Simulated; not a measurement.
# Ba2Cr2P2F2, r2SCAN with spin-orbit coupling: a self-consistent calculation at fixed positions

Program: an electronic-structure code (development build), plane waves with its own PAW datasets. The cell is a known structure type with other elements put in, at an estimated volume. It was generated, and needn't be a real material.

## Input

Lengths are in Å, energies in eV and positions fractional. Keys for the starting density, mixing and convergence are left out.

```yaml
crystal:
  lattice:
    - [4.146233, 0.0, 0.0]
    - [0.0, 4.146233, 0.0]
    - [0.0, 0.0, 9.434431]
  atoms:
    - { symbol: Ba, position: [0.25, 0.25, 0.33177] }
    - { symbol: Ba, position: [0.75, 0.75, 0.66823] }
    - { symbol: Cr, position: [0.25, 0.75, 0.0], spin: 3, spin_axis: [0.0, 0.0, 1.0] }
    - { symbol: Cr, position: [0.75, 0.25, 0.0], spin: -3, spin_axis: [0.0, 0.0, 1.0] }
    - { symbol: P, position: [0.75, 0.75, 0.1491] }
    - { symbol: P, position: [0.25, 0.25, 0.8509] }
    - { symbol: F, position: [0.25, 0.75, 0.5] }
    - { symbol: F, position: [0.75, 0.25, 0.5] }
kpoints:
  mp_grid: { grid: [4, 4, 2], shift: [0.0, 0.0, 0.0] }
magnetization:
  noncollinear: true
  spin_orbit: true
scf:
  occupations: { method: fermi_dirac, width: 0.1031 }
hamiltonian:
  pseudopotentials: { kind: paw_fr }
  xc: r2scan
basis:
  ecutwfc: 500
```

## Result

- Free energy: -21813.5400 eV per cell, -2726.6925 eV per atom (its zero depends on the PAW datasets)
- Energy extrapolated to zero smearing: -21813.4679 eV per cell
- Valence electrons: 72
- k-points at the start of the run: 12
- Spin: spinor wavefunctions
- Total spin moment of the cell: about (0.0, 0.0, 0.0) μB

Electrons near each atom are the smooth valence density's integral over a sphere (radii in Å: Ba 1.40, Cr 1.40, P 1.39, F 0.96). The spheres may overlap, only waves up to 11 Å⁻¹ are summed, and the values aren't ionic charges. The spin moments are the program's own, under a smooth weight round each atom that overlaps its neighbours', so an atom can show some of a neighbour's spin and they needn't add up to the total.

| Atom | Electrons | Spin moment (x, y, z), μB |
|---|---|---|
| Ba 1 | 7.38 | 0.00, 0.00, 0.00 |
| Ba 2 | 7.38 | 0.00, 0.00, 0.00 |
| Cr 3 | 13.22 | 0.00, 0.00, 2.98 |
| Cr 4 | 13.22 | 0.00, 0.00, -2.98 |
| P 5 | 4.65 | 0.00, 0.00, 0.00 |
| P 6 | 4.65 | 0.00, 0.00, 0.00 |
| F 7 | 6.75 | 0.00, 0.00, 0.00 |
| F 8 | 6.75 | 0.00, 0.00, 0.00 |

Long-wave Fourier components of the smooth valence density, as its integral over the cell times exp(-iG·r), in electrons:

| h k l | d, Å | Re | Im |
|---|---|---|---|
| 0 0 1 | 9.434 | 9.75 | 0.00 |
| 0 0 2 | 4.717 | 27.8 | 0.00 |
| 0 1 1 | 3.796 | -4.11 | 0.00 |
| 0 1 -1 | 3.796 | 4.11 | 0.00 |
| 1 0 1 | 3.796 | -4.11 | 0.00 |
| 1 0 -1 | 3.796 | 4.11 | 0.00 |
| 0 0 3 | 3.145 | 11.5 | 0.00 |
| 0 1 2 | 3.114 | 10.0 | 0.00 |
| 0 1 -2 | 3.114 | -10.0 | 0.00 |
| 1 0 2 | 3.114 | 10.0 | 0.00 |
| 1 0 -2 | 3.114 | -10.0 | 0.00 |
| 1 1 0 | 2.932 | 19.4 | 0.00 |
| 1 -1 0 | 2.932 | -19.4 | 0.00 |
| 1 1 1 | 2.800 | 8.33 | 0.00 |

This state isn't known to be the ground state.
